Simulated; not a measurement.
# LiIrF6O8S2Ru2, PBE: a self-consistent calculation at fixed positions

Program: an electronic-structure code (development build), plane waves with its own PAW datasets. The cell is a stack of two films. It was generated, and needn't be a real material.

## Input

Lengths are in Å, energies in eV and positions fractional. Keys for the starting density, mixing and convergence are left out.

```yaml
crystal:
  lattice:
    - [4.788646, -0.037631, 0.064281]
    - [-2.187672, 4.308053, -0.073291]
    - [0.148669, -0.115155, 11.300991]
  atoms:
    - { symbol: Li, position: [0.681179, 0.561898, 0.054042] }
    - { symbol: Ir, position: [0.363715, 0.918823, 0.264818] }
    - { symbol: F, position: [0.381854, 0.218691, 0.163241] }
    - { symbol: F, position: [0.051475, 0.613816, 0.162737] }
    - { symbol: F, position: [0.636692, 0.8747, 0.162649] }
    - { symbol: F, position: [0.328552, 0.589032, 0.357605] }
    - { symbol: F, position: [0.651472, 0.181717, 0.362577] }
    - { symbol: F, position: [0.0689, 0.93055, 0.35605] }
    - { symbol: O, position: [0.248539, 0.669518, 0.861616] }
    - { symbol: O, position: [0.767494, 0.203571, 0.587488] }
    - { symbol: O, position: [0.779564, 0.209636, 0.917065] }
    - { symbol: O, position: [0.257191, 0.703675, 0.638345] }
    - { symbol: S, position: [0.378608, 0.586884, 0.747792] }
    - { symbol: S, position: [0.669586, 0.324359, 0.481288] }
    - { symbol: Ru, position: [0.010301, 0.94565, 0.891937] }
    - { symbol: Ru, position: [0.039515, 0.971483, 0.611902] }
    - { symbol: O, position: [0.748432, 0.7131, 0.753548] }
    - { symbol: O, position: [0.28129, 0.179934, 0.477464] }
    - { symbol: O, position: [0.794251, 0.691055, 0.478151] }
    - { symbol: O, position: [0.257524, 0.226208, 0.747326] }
kpoints:
  mp_grid: { grid: [4, 4, 2], shift: [0.5, 0.0, 0.0] }
magnetization:
  spin_polarized: false
scf:
  occupations: { method: fermi_dirac }
  lower_state_search: "off"
hamiltonian:
  pseudopotentials: { kind: paw }
  xc: pbe
basis:
  ecutwfc: 420
```

## Result

- Free energy: -35065.0695 eV per cell, -1753.2535 eV per atom (its zero depends on the PAW datasets)
- Energy extrapolated to zero smearing: -35064.8352 eV per cell
- Valence electrons: 154
- k-points at the start of the run: 16
- Spin: not polarised

Electrons near each atom are the smooth valence density's integral over a sphere (radii in Å: Li 1.40, Ir 1.40, F 0.96, O 0.95, S 1.32, Ru 1.40). The spheres may overlap, only waves up to 11 Å⁻¹ are summed, and the values aren't ionic charges.

| Atom | Electrons |
|---|---|
| Li 1 | 2.85 |
| Ir 2 | 17.96 |
| F 3 | 6.78 |
| F 4 | 6.72 |
| F 5 | 6.82 |
| F 6 | 6.76 |
| F 7 | 7.12 |
| F 8 | 6.92 |
| O 9 | 5.83 |
| O 10 | 5.82 |
| O 11 | 5.39 |
| O 12 | 5.78 |
| S 13 | 8.48 |
| S 14 | 8.88 |
| Ru 15 | 15.04 |
| Ru 16 | 15.77 |
| O 17 | 5.86 |
| O 18 | 5.83 |
| O 19 | 5.79 |
| O 20 | 5.92 |

Long-wave Fourier components of the smooth valence density, as its integral over the cell times exp(-iG·r), in electrons:

| h k l | d, Å | Re | Im |
|---|---|---|---|
| 0 0 1 | 11.296 | -17.9 | -1.27 |
| 0 0 2 | 5.648 | -17.0 | 6.31 |
| 0 1 0 | 4.290 | 30.0 | 14.2 |
| 1 0 0 | 4.252 | 8.30 | -15.4 |
| 1 -1 0 | 4.108 | 5.62 | -15.6 |
| 0 1 -1 | 4.038 | -4.51 | 8.39 |
| 1 0 1 | 3.999 | -3.28 | 26.7 |
| 0 1 1 | 3.984 | -3.09 | 2.23 |
| 1 0 -1 | 3.961 | 6.18 | -20.5 |
| 1 -1 1 | 3.902 | -9.66 | 32.8 |
| 1 -1 -1 | 3.820 | 3.93 | -17.6 |
| 0 0 3 | 3.765 | -8.86 | 16.9 |
| 0 1 -2 | 3.450 | -4.32 | -17.4 |
| 1 0 2 | 3.421 | 14.8 | 21.9 |

This state isn't known to be the ground state.
